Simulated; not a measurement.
# Ru2B2Rh, PBE: a self-consistent calculation at fixed positions

Program: an electronic-structure code (development build), plane waves with its own PAW datasets. The cell is a known structure type with other elements put in, then strained and with its atoms displaced. It was generated, and needn't be a real material.

## Input

Lengths are in Å, energies in eV and positions fractional. Keys for the starting density, mixing and convergence are left out.

```yaml
crystal:
  lattice:
    - [-0.00059, 3.277271, 0.00156]
    - [3.280985, -0.00059, -0.000301]
    - [1.6406, 1.636256, -4.381458]
  atoms:
    - { symbol: Ru, position: [0.745541, 0.265362, 0.49403] }
    - { symbol: Ru, position: [0.253606, 0.765782, 0.490791] }
    - { symbol: B, position: [0.371035, 0.371217, 0.258047] }
    - { symbol: B, position: [0.621856, 0.63179, 0.755733] }
    - { symbol: Rh, position: [0.001584, 0.003201, 0.999513] }
kpoints:
  mp_grid: { grid: [6, 6, 4], shift: [0.0, 0.0, 0.0] }
magnetization:
  spin_polarized: false
scf:
  occupations: { method: fermi_dirac, width: 0.0106 }
  lower_state_search: "off"
hamiltonian:
  pseudopotentials: { kind: paw }
  xc: pbe
basis:
  ecutwfc: 420
```

## Result

- Free energy: -18466.2567 eV per cell, -3693.2513 eV per atom (its zero depends on the PAW datasets)
- Energy extrapolated to zero smearing: -18466.2558 eV per cell
- Valence electrons: 55
- k-points at the start of the run: 76
- Spin: not polarised

Electrons near each atom are the smooth valence density's integral over a sphere (radii in Å: Ru 1.40, B 1.15, Rh 1.40). The spheres may overlap, only waves up to 11 Å⁻¹ are summed, and the values aren't ionic charges.

| Atom | Electrons |
|---|---|
| Ru 1 | 17.01 |
| Ru 2 | 17.01 |
| B 3 | 4.03 |
| B 4 | 3.66 |
| Rh 5 | 16.44 |

Long-wave Fourier components of the smooth valence density, as its integral over the cell times exp(-iG·r), in electrons:

| h k l | d, Å | Re | Im |
|---|---|---|---|
| 0 0 1 | 4.382 | -11.5 | -1.16 |
| 0 1 1 | 3.073 | 9.00 | -0.07 |
| 0 1 0 | 3.072 | 8.97 | -0.21 |
| 1 0 0 | 3.071 | 8.37 | -0.17 |
| 1 0 1 | 3.069 | 9.18 | -0.01 |
| 1 -1 0 | 2.319 | -4.54 | -1.33 |
| 1 1 1 | 2.318 | -4.61 | 0.42 |
| 0 0 2 | 2.191 | 19.4 | 1.47 |
| 0 1 2 | 2.182 | 8.52 | -0.19 |
| 1 0 -1 | 2.182 | 9.28 | -0.06 |
| 0 1 -1 | 2.182 | 8.67 | -0.13 |
| 1 0 2 | 2.180 | 8.72 | -0.10 |
| 1 -1 -1 | 2.050 | 18.8 | 0.71 |
| 1 1 0 | 2.050 | 18.7 | -1.33 |

This state isn't known to be the ground state.
